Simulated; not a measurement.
# Ca2Hg2I2Sm2As2Ag2, r2SCAN: a self-consistent calculation at fixed positions

Program: an electronic-structure code (development build), plane waves with its own PAW datasets. The cell is a stack of two films. It was generated, and needn't be a real material.

## Input

Lengths are in Å, energies in eV and positions fractional. Keys for the starting density, mixing and convergence are left out.

```yaml
crystal:
  lattice:
    - [10.303047, -0.034929, -0.00189]
    - [0.492281, 4.42321, 0.016826]
    - [-0.001577, 0.03302, 8.571413]
  atoms:
    - { symbol: Ca, position: [0.772315, 0.372199, 0.18583] }
    - { symbol: Ca, position: [0.389107, 0.881121, 0.098289] }
    - { symbol: Hg, position: [0.541291, 0.299435, 0.045115] }
    - { symbol: Hg, position: [0.619255, 0.886227, 0.29661] }
    - { symbol: I, position: [0.352293, 0.373236, 0.444409] }
    - { symbol: I, position: [0.991683, 0.918476, 0.351246] }
    - { symbol: Sm, position: [0.379017, 0.38964, 0.817145] }
    - { symbol: Sm, position: [0.774907, 0.166872, 0.646667] }
    - { symbol: As, position: [0.619433, 0.721831, 0.827515] }
    - { symbol: As, position: [0.111148, 0.007013, 0.820681] }
    - { symbol: Ag, position: [0.027849, 0.50208, 0.670493] }
    - { symbol: Ag, position: [0.52828, 0.773776, 0.605467] }
kpoints:
  mp_grid: { grid: [2, 4, 2], shift: [0.5, 0.0, 0.0] }
magnetization:
  spin_polarized: false
scf:
  occupations: { method: fermi_dirac }
  lower_state_search: standard
hamiltonian:
  pseudopotentials: { kind: paw }
  xc: r2scan
basis:
  ecutwfc: 500
```

## Result

- Free energy: -87800.7644 eV per cell, -7316.7304 eV per atom (its zero depends on the PAW datasets)
- Energy extrapolated to zero smearing: -87800.5936 eV per cell
- Valence electrons: 194
- k-points at the start of the run: 8
- Spin: not polarised

Electrons near each atom are the smooth valence density's integral over a sphere (radii in Å: Ca 1.40, Hg 1.40, I 1.40, Sm 1.40, As 1.40, Ag 1.40). The spheres may overlap, only waves up to 11 Å⁻¹ are summed, and the values aren't ionic charges.

| Atom | Electrons |
|---|---|
| Ca 1 | 8.45 |
| Ca 2 | 8.55 |
| Hg 3 | 18.98 |
| Hg 4 | 18.71 |
| I 5 | 15.10 |
| I 6 | 15.08 |
| Sm 7 | 13.82 |
| Sm 8 | 13.62 |
| As 9 | 14.48 |
| As 10 | 13.84 |
| Ag 11 | 17.97 |
| Ag 12 | 18.39 |

Long-wave Fourier components of the smooth valence density, as its integral over the cell times exp(-iG·r), in electrons:

| h k l | d, Å | Re | Im |
|---|---|---|---|
| 1 0 0 | 10.244 | -39.8 | 14.0 |
| 0 0 1 | 8.571 | -13.5 | 22.2 |
| 1 0 -1 | 6.577 | -30.9 | -10.7 |
| 1 0 1 | 6.570 | -5.97 | 7.22 |
| 2 0 0 | 5.122 | 42.6 | -21.6 |
| 0 1 0 | 4.425 | 3.55 | 1.81 |
| 2 0 -1 | 4.399 | -13.3 | -18.2 |
| 2 0 1 | 4.394 | 7.36 | -2.99 |
| 0 0 2 | 4.286 | -25.9 | -1.54 |
| 1 1 0 | 4.231 | -0.64 | 6.03 |
| 1 0 -2 | 3.955 | -40.5 | -22.3 |
| 1 0 2 | 3.952 | -4.09 | -7.58 |
| 0 1 1 | 3.944 | -0.80 | -33.6 |
| 0 1 -1 | 3.920 | -1.06 | 6.21 |

This state isn't known to be the ground state.
